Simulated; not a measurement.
# C5OH6, BLYP: a self-consistent calculation at fixed positions

Program: an electronic-structure code (development build), plane waves with its own PAW datasets. The system is an isolated atom, molecule or cluster in a periodic box.

## Input

Lengths are in Å, energies in eV and positions fractional. Keys for the starting density, mixing and convergence are left out.

```yaml
crystal:
  lattice:
    - [15.945837, 0.0, 0.0]
    - [0.0, 16.315841, 0.0]
    - [0.0, 0.0, 13.716549]
  atoms:
    - { symbol: C, position: [0.590706076, 0.595807084, 0.432035294] }
    - { symbol: C, position: [0.5305318, 0.558260855, 0.477129579] }
    - { symbol: C, position: [0.545360736, 0.470484211, 0.51516938] }
    - { symbol: C, position: [0.465498648, 0.418364781, 0.497388313] }
    - { symbol: C, position: [0.403873041, 0.381106805, 0.481521104] }
    - { symbol: O, position: [0.451774676, 0.597659777, 0.498006277] }
    - { symbol: H, position: [0.649688386, 0.564278434, 0.419601259] }
    - { symbol: H, position: [0.580852302, 0.657632613, 0.407246144] }
    - { symbol: H, position: [0.555874376, 0.471162107, 0.592753856] }
    - { symbol: H, position: [0.59476527, 0.442844711, 0.479930154] }
    - { symbol: H, position: [0.350311614, 0.342367387, 0.469362255] }
    - { symbol: H, position: [0.413025888, 0.569811942, 0.451820376] }
kpoints:
  mp_grid: { grid: [1, 1, 1], shift: [0.0, 0.0, 0.0] }
magnetization:
  spin_polarized: false
scf:
  occupations: { method: gaussian, width: 0.0452 }
  lower_state_search: "off"
hamiltonian:
  pseudopotentials: { kind: paw }
  xc: blyp
basis:
  ecutwfc: 420
```

## Result

- Free energy: -1920.9245 eV per cell, -160.0770 eV per atom (its zero depends on the PAW datasets)
- Energy extrapolated to zero smearing: -1920.9245 eV per cell
- Valence electrons: 32
- k-points at the start of the run: 1
- Spin: not polarised

Electrons near each atom are the smooth valence density's integral over a sphere (radii in Å: C 1.06, O 0.95, H 0.66). The spheres may overlap, only waves up to 11 Å⁻¹ are summed, and the values aren't ionic charges.

| Atom | Electrons |
|---|---|
| C 1 | 4.70 |
| C 2 | 4.76 |
| C 3 | 4.64 |
| C 4 | 4.57 |
| C 5 | 4.59 |
| O 6 | 5.89 |
| H 7 | 0.87 |
| H 8 | 0.88 |
| H 9 | 0.89 |
| H 10 | 0.96 |
| H 11 | 0.85 |
| H 12 | 0.98 |

Long-wave Fourier components of the smooth valence density, as its integral over the cell times exp(-iG·r), in electrons:

| h k l | d, Å | Re | Im |
|---|---|---|---|
| 0 1 0 | 16.316 | -26.6 | 2.08 |
| 1 0 0 | 15.946 | -28.3 | -0.07 |
| 0 0 1 | 13.716 | -30.3 | -3.38 |
| 1 1 0 | 11.404 | 20.7 | -2.69 |
| 1 -1 0 | 11.404 | 26.7 | 1.54 |
| 0 1 1 | 10.499 | 26.7 | 0.79 |
| 0 1 -1 | 10.499 | 23.7 | -4.24 |
| 1 0 1 | 10.399 | 27.7 | 3.11 |
| 1 0 -1 | 10.399 | 26.0 | -2.22 |
| 1 1 1 | 8.769 | -21.7 | 1.22 |
| 1 1 -1 | 8.769 | -17.8 | 2.93 |
| 1 -1 1 | 8.769 | -24.6 | -4.66 |
| 1 -1 -1 | 8.769 | -25.8 | 1.51 |
| 0 2 0 | 8.158 | 13.6 | -3.62 |

This state isn't known to be the ground state.
